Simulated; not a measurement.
# F6CaPb, r2SCAN: a self-consistent calculation at fixed positions

Program: an electronic-structure code (development build), plane waves with its own PAW datasets. The cell is disordered. It was generated, and needn't be a real material.

## Input

Lengths are in Å, energies in eV and positions fractional. Keys for the starting density, mixing and convergence are left out.

```yaml
crystal:
  lattice:
    - [5.71352, -0.493028, -0.093828]
    - [-1.465829, 6.325495, 0.073769]
    - [0.886829, -0.294455, 4.525994]
  atoms:
    - { symbol: F, position: [0.944396, 0.258699, 0.259385] }
    - { symbol: F, position: [0.240794, 0.445005, 0.947784] }
    - { symbol: F, position: [0.817366, 0.336975, 0.88813] }
    - { symbol: F, position: [0.458204, 0.232344, 0.771327] }
    - { symbol: F, position: [0.231776, 0.098174, 0.343293] }
    - { symbol: F, position: [0.557394, 0.014942, 0.128347] }
    - { symbol: Ca, position: [0.605355, 0.609382, 0.386021] }
    - { symbol: Pb, position: [0.128752, 0.825242, 0.822327] }
kpoints:
  mp_grid: { grid: [4, 3, 4], shift: [0.5, 0.0, 0.0] }
magnetization:
  spin_polarized: false
scf:
  occupations: { method: fermi_dirac }
  lower_state_search: "off"
hamiltonian:
  pseudopotentials: { kind: paw }
  xc: r2scan
basis:
  ecutwfc: 500
```

## Result

- Free energy: -18590.8530 eV per cell, -2323.8566 eV per atom (its zero depends on the PAW datasets)
- Energy extrapolated to zero smearing: -18590.7414 eV per cell
- Valence electrons: 66
- k-points at the start of the run: 24
- Spin: not polarised

Electrons near each atom are the smooth valence density's integral over a sphere (radii in Å: F 0.96, Ca 1.40, Pb 1.40). The spheres may overlap, only waves up to 11 Å⁻¹ are summed, and the values aren't ionic charges.

| Atom | Electrons |
|---|---|
| F 1 | 6.44 |
| F 2 | 6.54 |
| F 3 | 6.46 |
| F 4 | 6.51 |
| F 5 | 6.51 |
| F 6 | 6.53 |
| Ca 7 | 8.05 |
| Pb 8 | 11.60 |

Long-wave Fourier components of the smooth valence density, as its integral over the cell times exp(-iG·r), in electrons:

| h k l | d, Å | Re | Im |
|---|---|---|---|
| 0 1 0 | 6.171 | 1.83 | -10.9 |
| 1 0 0 | 5.385 | -1.06 | -7.51 |
| 1 -1 0 | 4.833 | -4.33 | -7.60 |
| 0 0 1 | 4.542 | 11.4 | 0.60 |
| 1 0 1 | 3.783 | 10.2 | -0.12 |
| 0 1 -1 | 3.732 | 3.02 | 0.47 |
| 1 -1 1 | 3.645 | 0.10 | -2.28 |
| 0 1 1 | 3.588 | -4.55 | -8.62 |
| 1 1 0 | 3.565 | 1.98 | -5.65 |
| 1 0 -1 | 3.227 | -3.39 | -4.72 |
| 1 -2 0 | 3.106 | -11.2 | -16.0 |
| 0 2 0 | 3.086 | -5.02 | 2.18 |
| 1 -1 -1 | 3.053 | -26.7 | 8.75 |
| 1 1 1 | 2.923 | -16.4 | 20.4 |

This state isn't known to be the ground state.
